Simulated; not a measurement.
# Ca3Li3Pb3, PBE: a self-consistent calculation at fixed positions

Program: an electronic-structure code (development build), plane waves with its own PAW datasets. The cell is disordered. It was generated, and needn't be a real material.

## Input

Lengths are in Å, energies in eV and positions fractional. Keys for the starting density, mixing and convergence are left out.

```yaml
crystal:
  lattice:
    - [6.526131, -0.245601, 0.03019]
    - [0.345466, 5.847741, -0.926263]
    - [-1.615456, 0.566819, 6.795012]
  atoms:
    - { symbol: Ca, position: [0.654791, 0.16361, 0.188658] }
    - { symbol: Ca, position: [0.139779, 0.241419, 0.981316] }
    - { symbol: Ca, position: [0.890335, 0.745996, 0.941434] }
    - { symbol: Li, position: [0.446829, 0.905487, 0.73375] }
    - { symbol: Li, position: [0.576414, 0.356197, 0.776819] }
    - { symbol: Li, position: [0.174717, 0.535654, 0.645466] }
    - { symbol: Pb, position: [0.131031, 0.093785, 0.42385] }
    - { symbol: Pb, position: [0.786767, 0.750555, 0.463643] }
    - { symbol: Pb, position: [0.324223, 0.651311, 0.302509] }
kpoints:
  mp_grid: { grid: [3, 3, 3], shift: [0.5, 0.0, 0.0] }
magnetization:
  spin_polarized: false
scf:
  occupations: { method: fermi_dirac }
  lower_state_search: "off"
hamiltonian:
  pseudopotentials: { kind: paw }
  xc: pbe
basis:
  ecutwfc: 420
```

## Result

- Free energy: -41783.9846 eV per cell, -4642.6650 eV per atom (its zero depends on the PAW datasets)
- Energy extrapolated to zero smearing: -41783.9040 eV per cell
- Valence electrons: 81
- k-points at the start of the run: 14
- Spin: not polarised

Electrons near each atom are the smooth valence density's integral over a sphere (radii in Å: Ca 1.40, Li 1.40, Pb 1.40). The spheres may overlap, only waves up to 11 Å⁻¹ are summed, and the values aren't ionic charges.

| Atom | Electrons |
|---|---|
| Ca 1 | 8.40 |
| Ca 2 | 8.43 |
| Ca 3 | 8.43 |
| Li 4 | 2.57 |
| Li 5 | 2.47 |
| Li 6 | 2.61 |
| Pb 7 | 12.08 |
| Pb 8 | 12.08 |
| Pb 9 | 12.06 |

Long-wave Fourier components of the smooth valence density, as its integral over the cell times exp(-iG·r), in electrons:

| h k l | d, Å | Re | Im |
|---|---|---|---|
| 0 0 1 | 6.798 | -8.32 | -16.5 |
| 1 0 0 | 6.357 | 9.10 | -3.90 |
| 0 1 0 | 5.909 | 5.53 | 7.67 |
| 1 0 -1 | 5.283 | 4.95 | -1.41 |
| 0 1 -1 | 4.654 | -3.46 | -8.36 |
| 1 1 0 | 4.330 | -5.06 | 2.21 |
| 1 -1 0 | 4.326 | 14.7 | 2.77 |
| 0 1 1 | 4.288 | -2.89 | -13.8 |
| 1 0 1 | 4.191 | -3.50 | 5.75 |
| 1 1 -1 | 4.072 | -3.64 | 19.8 |
| 1 -1 -1 | 3.817 | -15.5 | -4.43 |
| 1 -1 1 | 3.503 | -0.03 | 2.06 |
| 0 0 2 | 3.399 | 7.65 | 15.3 |
| 1 1 1 | 3.340 | -1.23 | -4.22 |

This state isn't known to be the ground state.
